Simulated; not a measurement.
# Ni2La3Ca3B2, r2SCAN: a self-consistent calculation at fixed positions

Program: an electronic-structure code (development build), plane waves with its own PAW datasets. The cell is a known structure type with other elements put in, at an estimated volume. It was generated, and needn't be a real material.

## Input

Lengths are in Å, energies in eV and positions fractional. Keys for the starting density, mixing and convergence are left out.

```yaml
crystal:
  lattice:
    - [0.0, 4.134289, 0.0]
    - [4.134289, 0.0, 0.0]
    - [2.067144, 2.067144, -11.455194]
  atoms:
    - { symbol: Ni, position: [0.25, 0.75, 0.5] }
    - { symbol: Ni, position: [0.75, 0.25, 0.5] }
    - { symbol: La, position: [0.628, 0.628, 0.744] }
    - { symbol: La, position: [0.372, 0.372, 0.256] }
    - { symbol: Ca, position: [0.133, 0.133, 0.734] }
    - { symbol: Ca, position: [0.867, 0.867, 0.266] }
    - { symbol: Ca, position: [0.5, 0.5, 0.0] }
    - { symbol: La, position: [0.0, 0.0, 0.0] }
    - { symbol: B, position: [0.221, 0.221, 0.558] }
    - { symbol: B, position: [0.779, 0.779, 0.442] }
kpoints:
  mp_grid: { grid: [5, 5, 2], shift: [0.0, 0.0, 0.0] }
magnetization:
  spin_polarized: false
scf:
  occupations: { method: fermi_dirac }
  lower_state_search: "off"
hamiltonian:
  pseudopotentials: { kind: paw }
  xc: r2scan
basis:
  ecutwfc: 500
```

## Result

- Free energy: -36253.2557 eV per cell, -3625.3256 eV per atom (its zero depends on the PAW datasets)
- Energy extrapolated to zero smearing: -36253.0891 eV per cell
- Valence electrons: 105
- k-points at the start of the run: 18
- Spin: not polarised

Electrons near each atom are the smooth valence density's integral over a sphere (radii in Å: Ni 1.38, La 1.40, Ca 1.40, B 1.15). The spheres may overlap, only waves up to 11 Å⁻¹ are summed, and the values aren't ionic charges.

| Atom | Electrons |
|---|---|
| Ni 1 | 17.70 |
| Ni 2 | 17.70 |
| La 3 | 8.41 |
| La 4 | 8.41 |
| Ca 5 | 9.08 |
| Ca 6 | 9.08 |
| Ca 7 | 8.87 |
| La 8 | 8.45 |
| B 9 | 2.77 |
| B 10 | 2.77 |

Long-wave Fourier components of the smooth valence density, as its integral over the cell times exp(-iG·r), in electrons:

| h k l | d, Å | Re | Im |
|---|---|---|---|
| 0 0 1 | 11.455 | -23.6 | 0.00 |
| 0 0 2 | 5.728 | 20.9 | 0.00 |
| 0 1 0 | 4.069 | 0.88 | 0.00 |
| 0 1 1 | 4.069 | 0.88 | 0.00 |
| 1 0 0 | 4.069 | 0.88 | 0.00 |
| 1 0 1 | 4.069 | 0.88 | 0.00 |
| 0 0 3 | 3.818 | -14.2 | 0.00 |
| 0 1 2 | 3.636 | -5.71 | 0.00 |
| 0 1 -1 | 3.636 | -5.71 | 0.00 |
| 1 0 2 | 3.636 | -5.71 | 0.00 |
| 1 0 -1 | 3.636 | -5.71 | 0.00 |
| 0 1 3 | 3.070 | 0.13 | 0.00 |
| 0 1 -2 | 3.070 | 0.13 | 0.00 |
| 1 0 3 | 3.070 | 0.13 | 0.00 |

This state isn't known to be the ground state.
